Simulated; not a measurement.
# GdO, r2SCAN: a self-consistent calculation at fixed positions

Program: an electronic-structure code (development build), plane waves with its own PAW datasets. The cell is a known structure type with other elements put in, then strained and with its atoms displaced. It was generated, and needn't be a real material.

## Input

Lengths are in Å, energies in eV and positions fractional. Keys for the starting density, mixing and convergence are left out.

```yaml
crystal:
  lattice:
    - [0.01279, 2.526894, 2.484995]
    - [2.582377, -0.045269, 2.543054]
    - [2.606287, 2.608863, -0.069179]
  atoms:
    - { symbol: Gd, position: [0.061834, 0.935789, 0.984418] }
    - { symbol: O, position: [0.556446, 0.544109, 0.390415] }
kpoints:
  mp_grid: { grid: [6, 6, 6], shift: [0.0, 0.0, 0.5] }
magnetization:
  spin_polarized: false
scf:
  occupations: { method: fermi_dirac }
  lower_state_search: standard
hamiltonian:
  pseudopotentials: { kind: paw }
  xc: r2scan
basis:
  ecutwfc: 500
```

## Result

- Free energy: -9910.2518 eV per cell, -4955.1259 eV per atom (its zero depends on the PAW datasets)
- Energy extrapolated to zero smearing: -9910.2295 eV per cell
- Valence electrons: 24
- k-points at the start of the run: 108
- Spin: not polarised

Electrons near each atom are the smooth valence density's integral over a sphere (radii in Å: Gd 1.40, O 0.95). The spheres may overlap, only waves up to 11 Å⁻¹ are summed, and the values aren't ionic charges.

| Atom | Electrons |
|---|---|
| Gd 1 | 15.96 |
| O 2 | 5.66 |

Long-wave Fourier components of the smooth valence density, as its integral over the cell times exp(-iG·r), in electrons:

| h k l | d, Å | Re | Im |
|---|---|---|---|
| 0 0 1 | 3.041 | 7.16 | -1.87 |
| 0 1 0 | 3.004 | 5.42 | 5.41 |
| 1 1 1 | 2.933 | 5.87 | 0.92 |
| 1 0 0 | 2.914 | 5.40 | -2.37 |
| 1 0 1 | 2.588 | 12.8 | -1.30 |
| 0 1 1 | 2.588 | 11.9 | 6.10 |
| 1 1 0 | 2.546 | 12.4 | -2.26 |
| 0 1 -1 | 1.862 | 7.17 | -0.48 |
| 1 1 2 | 1.843 | 7.61 | 3.03 |
| 1 0 -1 | 1.818 | 6.30 | -4.89 |
| 1 -1 0 | 1.817 | 6.56 | -4.21 |
| 1 2 1 | 1.812 | 7.41 | 2.19 |
| 2 1 1 | 1.772 | 7.53 | -2.19 |
| 1 0 2 | 1.587 | 3.19 | -2.49 |

This state isn't known to be the ground state.
